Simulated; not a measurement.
# S8Y4K2Cu2, a composed functional: a self-consistent calculation at fixed positions

Program: an electronic-structure code (development build), plane waves with its own PAW datasets. The cell is strained, with displaced atoms. It was generated, and needn't be a real material.

## Input

Lengths are in Å, energies in eV and positions fractional. Keys for the starting density, mixing and convergence are left out.

```yaml
crystal:
  lattice:
    - [3.959948, -0.008578, 0.009048]
    - [1.994473, -6.730533, 0.014019]
    - [-0.031327, 0.01945, -13.706545]
  atoms:
    - { symbol: S, position: [0.243867, 0.474921, 0.392285] }
    - { symbol: S, position: [0.715818, 0.518504, 0.893377] }
    - { symbol: S, position: [0.736342, 0.528758, 0.606923] }
    - { symbol: S, position: [0.265837, 0.459341, 0.11183] }
    - { symbol: "Y", position: [0.346551, 0.273942, 0.932155] }
    - { symbol: "Y", position: [0.660211, 0.729399, 0.435313] }
    - { symbol: "Y", position: [0.631436, 0.737551, 0.056401] }
    - { symbol: "Y", position: [0.355957, 0.272865, 0.566303] }
    - { symbol: S, position: [0.9796, 0.995531, 0.997999] }
    - { symbol: S, position: [0.004323, 0.012265, 0.494785] }
    - { symbol: K, position: [0.13218, 0.773936, 0.755865] }
    - { symbol: K, position: [0.89359, 0.220006, 0.246944] }
    - { symbol: S, position: [0.433123, 0.124612, 0.749502] }
    - { symbol: S, position: [0.551214, 0.872523, 0.257739] }
    - { symbol: Cu, position: [0.852707, 0.306906, 0.747672] }
    - { symbol: Cu, position: [0.145405, 0.689456, 0.250272] }
kpoints:
  mp_grid: { grid: [5, 3, 2], shift: [0.0, 0.5, 0.5] }
magnetization:
  spin_polarized: false
scf:
  occupations: { method: methfessel_paxton, width: 0.1116 }
  lower_state_search: "off"
hamiltonian:
  pseudopotentials: { kind: paw }
  xc: { exchange: { slater: 0.28, rpbe: 0.72 }, correlation: pbe }
basis:
  ecutwfc: 420
```

## Result

- Free energy: -38649.8618 eV per cell, -2415.6164 eV per atom (its zero depends on the PAW datasets)
- Energy extrapolated to zero smearing: -38649.8618 eV per cell
- Valence electrons: 148
- k-points at the start of the run: 15
- Spin: not polarised

Electrons near each atom are the smooth valence density's integral over a sphere (radii in Å: S 1.32, Y 1.40, K 1.40, Cu 1.40). The spheres may overlap, only waves up to 11 Å⁻¹ are summed, and the values aren't ionic charges.

| Atom | Electrons |
|---|---|
| S 1 | 5.45 |
| S 2 | 5.48 |
| S 3 | 5.45 |
| S 4 | 5.38 |
| Y 5 | 8.89 |
| Y 6 | 8.90 |
| Y 7 | 8.80 |
| Y 8 | 8.88 |
| S 9 | 5.35 |
| S 10 | 5.33 |
| K 11 | 7.86 |
| K 12 | 7.86 |
| S 13 | 5.46 |
| S 14 | 5.44 |
| Cu 15 | 18.65 |
| Cu 16 | 18.63 |

Long-wave Fourier components of the smooth valence density, as the integral over the cell of the density times exp(-iG·r), in electrons:

| h k l | d, Å | Re | Im |
|---|---|---|---|
| 0 0 1 | 13.706 | -0.09 | 0.46 |
| 0 0 2 | 6.853 | -21.6 | 1.50 |
| 0 1 0 | 6.726 | -17.6 | -0.81 |
| 0 1 -1 | 6.045 | -36.0 | 0.56 |
| 0 1 1 | 6.032 | 36.8 | 0.12 |
| 0 1 -2 | 4.807 | 8.32 | 0.32 |
| 0 1 2 | 4.794 | 3.90 | 1.16 |
| 0 0 3 | 4.569 | 0.96 | 0.68 |
| 1 1 0 | 3.803 | 6.87 | -0.32 |
| 1 0 0 | 3.794 | 11.7 | -0.82 |
| 0 1 -3 | 3.784 | 1.37 | 2.53 |
| 0 1 3 | 3.774 | -0.99 | 0.11 |
| 1 1 -1 | 3.670 | -17.5 | -0.87 |
| 1 0 -1 | 3.660 | 14.1 | 1.07 |

This state isn't known to be the ground state.
